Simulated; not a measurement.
# Ga2Ni2Ge2H2, PBEsol: a self-consistent calculation at fixed positions

Program: an electronic-structure code (development build), plane waves with its own PAW datasets. The cell is a known structure type with other elements put in, at an estimated volume. It was generated, and needn't be a real material.

## Input

Lengths are in Å, energies in eV and positions fractional. Keys for the starting density, mixing and convergence are left out.

```yaml
crystal:
  lattice:
    - [0.0, 6.52483, 0.0]
    - [-1.883558, 3.262415, 4.535812]
    - [1.883558, 3.262415, 4.535812]
  atoms:
    - { symbol: Ga, position: [0.39135, 0.27525, 0.27535] }
    - { symbol: Ga, position: [0.89135, 0.77525, 0.77535] }
    - { symbol: Ni, position: [0.0, 0.0, 0.0], spin: 2.0 }
    - { symbol: Ni, position: [0.5, 0.5, 0.5], spin: -2.0 }
    - { symbol: Ge, position: [0.1102, 0.2232, 0.2231] }
    - { symbol: Ge, position: [0.6102, 0.7232, 0.7231] }
    - { symbol: H, position: [0.22515, 0.44145, 0.44155] }
    - { symbol: H, position: [0.72515, 0.94145, 0.94155] }
kpoints:
  mp_grid: { grid: [4, 5, 5], shift: [0.5, 0.0, 0.0] }
magnetization:
  spin_polarized: true
scf:
  occupations: { method: gaussian, width: 0.0356 }
hamiltonian:
  pseudopotentials: { kind: paw }
  xc: pbesol
basis:
  ecutwfc: 420
```

## Result

- Free energy: -27627.5924 eV per cell, -3453.4491 eV per atom (its zero depends on the PAW datasets)
- Energy extrapolated to zero smearing: -27627.5902 eV per cell
- Valence electrons: 92
- k-points at the start of the run: 50
- Spin: collinear
- Total spin moment of the cell: about -0.4 μB

Electrons near each atom are the smooth valence density's integral over a sphere (radii in Å: Ga 1.40, Ni 1.38, Ge 1.40, H 0.66). The spheres may overlap, only waves up to 11 Å⁻¹ are summed, and the values aren't ionic charges. The spin moments are the program's own, from other spheres that don't overlap.

| Atom | Electrons | Spin moment, μB |
|---|---|---|
| Ga 1 | 12.85 | 0.00 |
| Ga 2 | 12.85 | 0.00 |
| Ni 3 | 17.05 | -0.15 |
| Ni 4 | 17.05 | -0.15 |
| Ge 5 | 13.33 | -0.01 |
| Ge 6 | 13.33 | -0.01 |
| H 7 | 0.66 | 0.00 |
| H 8 | 0.66 | 0.00 |

Long-wave Fourier components of the smooth valence density, as its integral over the cell times exp(-iG·r), in electrons:

| h k l | d, Å | Re | Im |
|---|---|---|---|
| 0 1 1 | 4.536 | -9.89 | 0.16 |
| 1 0 1 | 3.262 | 7.92 | 0.12 |
| 1 1 0 | 3.262 | 7.90 | 0.12 |
| 2 1 1 | 3.262 | 7.93 | -0.12 |
| 1 1 2 | 2.648 | 31.1 | 1.40 |
| 1 0 -1 | 2.648 | 51.9 | 1.58 |
| 1 2 1 | 2.648 | 31.2 | 1.40 |
| 1 -1 0 | 2.648 | 51.9 | 1.58 |
| 2 0 0 | 2.648 | 31.1 | -1.40 |
| 2 2 2 | 2.648 | 51.9 | -1.58 |
| 0 2 2 | 2.268 | 48.3 | 2.06 |
| 0 1 -1 | 1.884 | 47.6 | 0.00 |
| 3 1 2 | 1.884 | 47.6 | 0.00 |
| 3 2 1 | 1.884 | 47.6 | 0.00 |

This state isn't known to be the ground state.
